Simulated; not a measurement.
# Cr2Pb4O10, PBE: a self-consistent calculation at fixed positions

Program: an electronic-structure code (development build), plane waves with its own PAW datasets. The cell matches entry 1530438 of the Crystallography Open Database, at 1.006 times its volume per atom.

## Input

Lengths are in Å, energies in eV and positions fractional. Keys for the starting density, mixing and convergence are left out.

```yaml
crystal:
  lattice:
    - [0.0, 5.695006, 0.0]
    - [7.023807, -2.847503, 0.0]
    - [3.051162, 0.0, -6.475241]
  atoms:
    - { symbol: Cr, position: [0.1715, 0.343, 0.347] }
    - { symbol: Cr, position: [0.8285, 0.657, 0.653] }
    - { symbol: Pb, position: [0.5235, 0.047, 0.734] }
    - { symbol: Pb, position: [0.4765, 0.953, 0.266] }
    - { symbol: O, position: [0.4026, 0.3304, 0.2191] }
    - { symbol: O, position: [0.0722, 0.6696, 0.7809] }
    - { symbol: O, position: [0.5974, 0.6696, 0.7809] }
    - { symbol: O, position: [0.9278, 0.3304, 0.2191] }
    - { symbol: O, position: [0.2838, 0.5676, 0.3703] }
    - { symbol: O, position: [0.7162, 0.4324, 0.6297] }
    - { symbol: O, position: [0.25, 1.0, 0.0] }
    - { symbol: O, position: [0.75, 1.0, 0.0] }
    - { symbol: Pb, position: [0.1435, 0.287, 0.8925] }
    - { symbol: Pb, position: [0.8565, 0.713, 0.1075] }
    - { symbol: O, position: [0.0718, 0.1436, 0.5793] }
    - { symbol: O, position: [0.9282, 0.8564, 0.4207] }
kpoints:
  mp_grid: { grid: [4, 3, 3], shift: [0.5, 0.5, 0.0] }
magnetization:
  spin_polarized: false
scf:
  occupations: { method: fermi_dirac }
  lower_state_search: "off"
hamiltonian:
  pseudopotentials: { kind: paw }
  xc: pbe
basis:
  ecutwfc: 420
```

## Result

- Free energy: -60055.4793 eV per cell, -3753.4675 eV per atom (its zero depends on the PAW datasets)
- Energy extrapolated to zero smearing: -60055.4792 eV per cell
- Valence electrons: 144
- k-points at the start of the run: 18
- Spin: not polarised

Electrons near each atom are the smooth valence density's integral over a sphere (radii in Å: Cr 1.40, Pb 1.40, O 0.95). The spheres may overlap, only waves up to 11 Å⁻¹ are summed, and the values aren't ionic charges.

| Atom | Electrons |
|---|---|
| Cr 1 | 16.72 |
| Cr 2 | 16.72 |
| Pb 3 | 11.87 |
| Pb 4 | 11.87 |
| O 5 | 5.66 |
| O 6 | 5.66 |
| O 7 | 5.66 |
| O 8 | 5.66 |
| O 9 | 5.68 |
| O 10 | 5.68 |
| O 11 | 5.66 |
| O 12 | 5.66 |
| Pb 13 | 11.82 |
| Pb 14 | 11.82 |
| O 15 | 5.65 |
| O 16 | 5.65 |

Long-wave Fourier components of the smooth valence density, as its integral over the cell times exp(-iG·r), in electrons:

| h k l | d, Å | Re | Im |
|---|---|---|---|
| 0 0 1 | 6.475 | -0.29 | 0.00 |
| 0 1 0 | 6.354 | 0.45 | 0.00 |
| 0 1 1 | 5.987 | 3.57 | 0.00 |
| 1 0 0 | 5.197 | 11.6 | 0.00 |
| 1 -1 0 | 5.197 | 11.6 | 0.00 |
| 1 0 1 | 4.449 | -16.9 | 0.00 |
| 1 -1 -1 | 4.449 | -16.9 | 0.00 |
| 0 1 -1 | 3.797 | 19.0 | 0.00 |
| 1 0 -1 | 3.747 | 13.7 | 0.00 |
| 1 -1 1 | 3.747 | 13.7 | 0.00 |
| 0 1 2 | 3.564 | 23.7 | 0.00 |
| 1 1 1 | 3.550 | 3.66 | 0.00 |
| 1 -2 -1 | 3.550 | 3.66 | 0.00 |
| 0 2 1 | 3.503 | 31.8 | 0.00 |

This state isn't known to be the ground state.
